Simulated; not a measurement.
# N2In4F2, r2SCAN: a self-consistent calculation at fixed positions

Program: an electronic-structure code (development build), plane waves with its own PAW datasets. The cell is a known structure type with other elements put in, then strained and with its atoms displaced. It was generated, and needn't be a real material.

## Input

Lengths are in Å, energies in eV and positions fractional. Keys for the starting density, mixing and convergence are left out.

```yaml
crystal:
  lattice:
    - [0.00747, 4.697854, -0.061176]
    - [4.703275, 0.00747, -0.001691]
    - [2.3574, 2.42604, -5.676474]
  atoms:
    - { symbol: "N", position: [0.511464, 0.47419, 0.011929] }
    - { symbol: "N", position: [0.235815, 0.737307, 0.506597] }
    - { symbol: In, position: [0.147789, 0.168371, 0.682384] }
    - { symbol: In, position: [0.898889, 0.40435, 0.176688] }
    - { symbol: In, position: [0.578672, 0.082869, 0.827888] }
    - { symbol: In, position: [0.824272, 0.825888, 0.342712] }
    - { symbol: F, position: [0.008033, 0.000682, 0.995372] }
    - { symbol: F, position: [0.728432, 0.236546, 0.517988] }
kpoints:
  mp_grid: { grid: [4, 4, 3], shift: [0.0, 0.5, 0.5] }
magnetization:
  spin_polarized: false
scf:
  occupations: { method: fermi_dirac }
  lower_state_search: "off"
hamiltonian:
  pseudopotentials: { kind: paw }
  xc: r2scan
basis:
  ecutwfc: 500
```

## Result

- Free energy: -24822.0539 eV per cell, -3102.7567 eV per atom (its zero depends on the PAW datasets)
- Energy extrapolated to zero smearing: -24822.0022 eV per cell
- Valence electrons: 76
- k-points at the start of the run: 24
- Spin: not polarised

Electrons near each atom are the smooth valence density's integral over a sphere (radii in Å: N 1.02, In 1.40, F 0.96). The spheres may overlap, only waves up to 11 Å⁻¹ are summed, and the values aren't ionic charges.

| Atom | Electrons |
|---|---|
| N 1 | 4.44 |
| N 2 | 4.44 |
| In 3 | 12.17 |
| In 4 | 11.81 |
| In 5 | 12.23 |
| In 6 | 11.76 |
| F 7 | 6.99 |
| F 8 | 7.02 |

Long-wave Fourier components of the smooth valence density, as its integral over the cell times exp(-iG·r), in electrons:

| h k l | d, Å | Re | Im |
|---|---|---|---|
| 0 0 1 | 5.644 | -0.47 | 1.39 |
| 1 0 1 | 4.377 | 11.8 | -11.0 |
| 0 1 1 | 4.342 | 12.3 | 10.8 |
| 0 1 0 | 4.340 | 11.6 | -12.6 |
| 1 0 0 | 4.297 | 10.8 | 12.9 |
| 1 1 1 | 3.329 | 0.13 | -2.24 |
| 1 -1 0 | 3.318 | -0.16 | -0.76 |
| 1 0 2 | 2.974 | -11.8 | -11.2 |
| 0 1 2 | 2.939 | -13.5 | 15.1 |
| 0 1 -1 | 2.937 | -12.4 | -15.2 |
| 1 0 -1 | 2.900 | -12.8 | 9.80 |
| 1 1 2 | 2.891 | 3.34 | -0.15 |
| 1 -1 1 | 2.883 | 2.52 | -1.56 |
| 1 1 0 | 2.844 | 3.53 | 0.26 |

This state isn't known to be the ground state.
